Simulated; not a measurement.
# MnF6K2Na, LDA +U: a self-consistent calculation at fixed positions

Program: an electronic-structure code (development build), plane waves with its own PAW datasets. The cell is a known structure type with other elements put in, at an estimated volume. It was generated, and needn't be a real material.

## Input

Lengths are in Å, energies in eV and positions fractional. Keys for the starting density, mixing and convergence are left out.

```yaml
crystal:
  lattice:
    - [0.0, 4.185998, 4.185998]
    - [4.185998, 0.0, 4.185998]
    - [4.185998, 4.185998, 0.0]
  atoms:
    - { symbol: Mn, position: [0.0, 0.0, 0.0], spin: 4.5 }
    - { symbol: F, position: [0.7707, 0.2293, 0.2293] }
    - { symbol: F, position: [0.2293, 0.7707, 0.2293] }
    - { symbol: F, position: [0.2293, 0.7707, 0.7707] }
    - { symbol: F, position: [0.7707, 0.2293, 0.7707] }
    - { symbol: F, position: [0.2293, 0.2293, 0.7707] }
    - { symbol: F, position: [0.7707, 0.7707, 0.2293] }
    - { symbol: K, position: [0.25, 0.25, 0.25] }
    - { symbol: K, position: [0.75, 0.75, 0.75] }
    - { symbol: Na, position: [0.5, 0.5, 0.5] }
kpoints:
  mp_grid: { grid: [4, 4, 4], shift: [0.0, 0.0, 0.0] }
magnetization:
  spin_polarized: true
scf:
  occupations: { method: fermi_dirac }
hamiltonian:
  pseudopotentials: { kind: paw }
  xc: lda
  hubbard:
    projectors: all-electron-ortho-atomic
    sites: [{ species: Mn, l: d, u_eff: 5.13 }]
    double_counting: amf
basis:
  ecutwfc: 420
```

## Result

- Free energy: -13075.8473 eV per cell, -1307.5847 eV per atom (its zero depends on the PAW datasets)
- Energy extrapolated to zero smearing: -13075.8473 eV per cell
- Valence electrons: 84
- k-points at the start of the run: 36 (the crystal's symmetry wasn't imposed)
- Spin: collinear
- Total spin moment of the cell: about 0.0 μB

Electrons near each atom are the smooth valence density's integral over a sphere (radii in Å: Mn 1.40, F 0.96, K 1.40, Na 1.40). The spheres may overlap, only waves up to 11 Å⁻¹ are summed, and the values aren't ionic charges. The spin moments are the program's own, from other spheres that don't overlap.

| Atom | Electrons | Spin moment, μB |
|---|---|---|
| Mn 1 | 15.33 | 0.00 |
| F 2 | 6.69 | -0.01 |
| F 3 | 6.69 | -0.01 |
| F 4 | 6.69 | -0.01 |
| F 5 | 6.69 | -0.01 |
| F 6 | 6.69 | 0.02 |
| F 7 | 6.69 | 0.02 |
| K 8 | 7.79 | 0.00 |
| K 9 | 7.79 | 0.00 |
| Na 10 | 8.48 | 0.00 |

Eigenvalues of the Hubbard occupation matrices (spin up; spin down):

- Mn 1 3d: 0.09 0.22 0.23 1.00 1.00; 0.09 0.22 0.23 1.00 1.00

Long-wave Fourier components of the smooth valence density, as the integral over the cell of the density times exp(-iG·r), in electrons:

| h k l | d, Å | Re | Im |
|---|---|---|---|
| 0 0 1 | 4.834 | 9.76 | 0.00 |
| 0 1 0 | 4.834 | 9.78 | 0.00 |
| 1 0 0 | 4.834 | 9.78 | 0.00 |
| 1 1 1 | 4.834 | 9.76 | 0.00 |
| 0 1 1 | 4.186 | 19.5 | 0.00 |
| 1 0 1 | 4.186 | 19.5 | 0.00 |
| 1 1 0 | 4.186 | 19.4 | 0.00 |
| 0 1 -1 | 2.960 | 16.4 | 0.00 |
| 1 0 -1 | 2.960 | 16.4 | 0.00 |
| 1 1 2 | 2.960 | 16.4 | 0.00 |
| 1 2 1 | 2.960 | 16.4 | 0.00 |
| 1 -1 0 | 2.960 | 16.5 | 0.00 |
| 2 1 1 | 2.960 | 16.4 | 0.00 |
| 0 1 2 | 2.524 | 1.71 | 0.00 |

This state isn't known to be the ground state.
